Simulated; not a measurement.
# TiN2C2S2, r2SCAN +U: a self-consistent calculation at fixed positions

Program: an electronic-structure code (development build), plane waves with its own PAW datasets. The cell is a known structure type with other elements put in, then strained and with its atoms displaced. It was generated, and needn't be a real material.

## Input

Lengths are in Å, energies in eV and positions fractional. Keys for the starting density, mixing and convergence are left out.

```yaml
crystal:
  lattice:
    - [0.012356, 3.645767, -0.084608]
    - [5.248218, -1.805639, 0.123997]
    - [1.505414, 0.135901, -6.080337]
  atoms:
    - { symbol: Ti, position: [0.986147, 0.997745, 0.008299] }
    - { symbol: "N", position: [0.859729, 0.719447, 0.822213] }
    - { symbol: "N", position: [0.141469, 0.293174, 0.170828] }
    - { symbol: C, position: [0.749895, 0.513983, 0.772497] }
    - { symbol: C, position: [0.24778, 0.493525, 0.23189] }
    - { symbol: S, position: [0.640413, 0.264696, 0.718129] }
    - { symbol: S, position: [0.346932, 0.747589, 0.266148] }
kpoints:
  mp_grid: { grid: [5, 4, 3], shift: [0.0, 0.0, 0.0] }
magnetization:
  spin_polarized: true
scf:
  occupations: { method: fermi_dirac }
hamiltonian:
  pseudopotentials: { kind: paw }
  xc: r2scan
  hubbard:
    projectors: all-electron-ortho-atomic
    sites: [{ species: Ti, l: d, u_eff: 1.73 }]
basis:
  ecutwfc: 500
```

## Result

- Free energy: -5586.6287 eV per cell, -798.0898 eV per atom (its zero depends on the PAW datasets)
- Energy extrapolated to zero smearing: -5586.6274 eV per cell
- Valence electrons: 42
- k-points at the start of the run: 31
- Spin: collinear
- Total spin moment of the cell: about 2.0 μB

Electrons near each atom are the smooth valence density's integral over a sphere (radii in Å: Ti 1.40, N 1.02, C 1.06, S 1.32). The spheres may overlap, only waves up to 11 Å⁻¹ are summed, and the values aren't ionic charges. The spin moments are the program's own, from other spheres that don't overlap.

| Atom | Electrons | Spin moment, μB |
|---|---|---|
| Ti 1 | 10.97 | 1.18 |
| N 2 | 5.37 | -0.02 |
| N 3 | 5.35 | -0.03 |
| C 4 | 5.19 | 0.03 |
| C 5 | 5.22 | 0.04 |
| S 6 | 6.18 | 0.00 |
| S 7 | 6.29 | 0.00 |

Eigenvalues of the Hubbard occupation matrices (spin up; spin down):

- Ti 1 3d: 0.09 0.14 0.21 0.86 0.94; 0.03 0.04 0.05 0.12 0.18

Long-wave Fourier components of the smooth valence density, as its integral over the cell times exp(-iG·r), in electrons:

| h k l | d, Å | Re | Im |
|---|---|---|---|
| 0 0 1 | 6.098 | 13.9 | -0.52 |
| 0 1 0 | 5.120 | 0.82 | 0.39 |
| 0 1 1 | 4.445 | 7.89 | -0.07 |
| 0 1 -1 | 3.547 | 7.19 | 0.78 |
| 1 -1 0 | 3.437 | 8.03 | 0.39 |
| 1 0 0 | 3.428 | 8.98 | 0.52 |
| 1 0 1 | 3.151 | -3.83 | -0.10 |
| 0 0 2 | 3.049 | -6.08 | -1.35 |
| 1 -1 -1 | 3.038 | -2.93 | 0.59 |
| 1 -1 1 | 2.952 | 21.9 | 1.10 |
| 0 1 2 | 2.925 | 5.74 | -0.94 |
| 1 0 -1 | 2.849 | 21.7 | 0.85 |
| 0 2 1 | 2.577 | 7.30 | -0.21 |
| 0 2 0 | 2.560 | 0.80 | 0.74 |

This state isn't known to be the ground state.
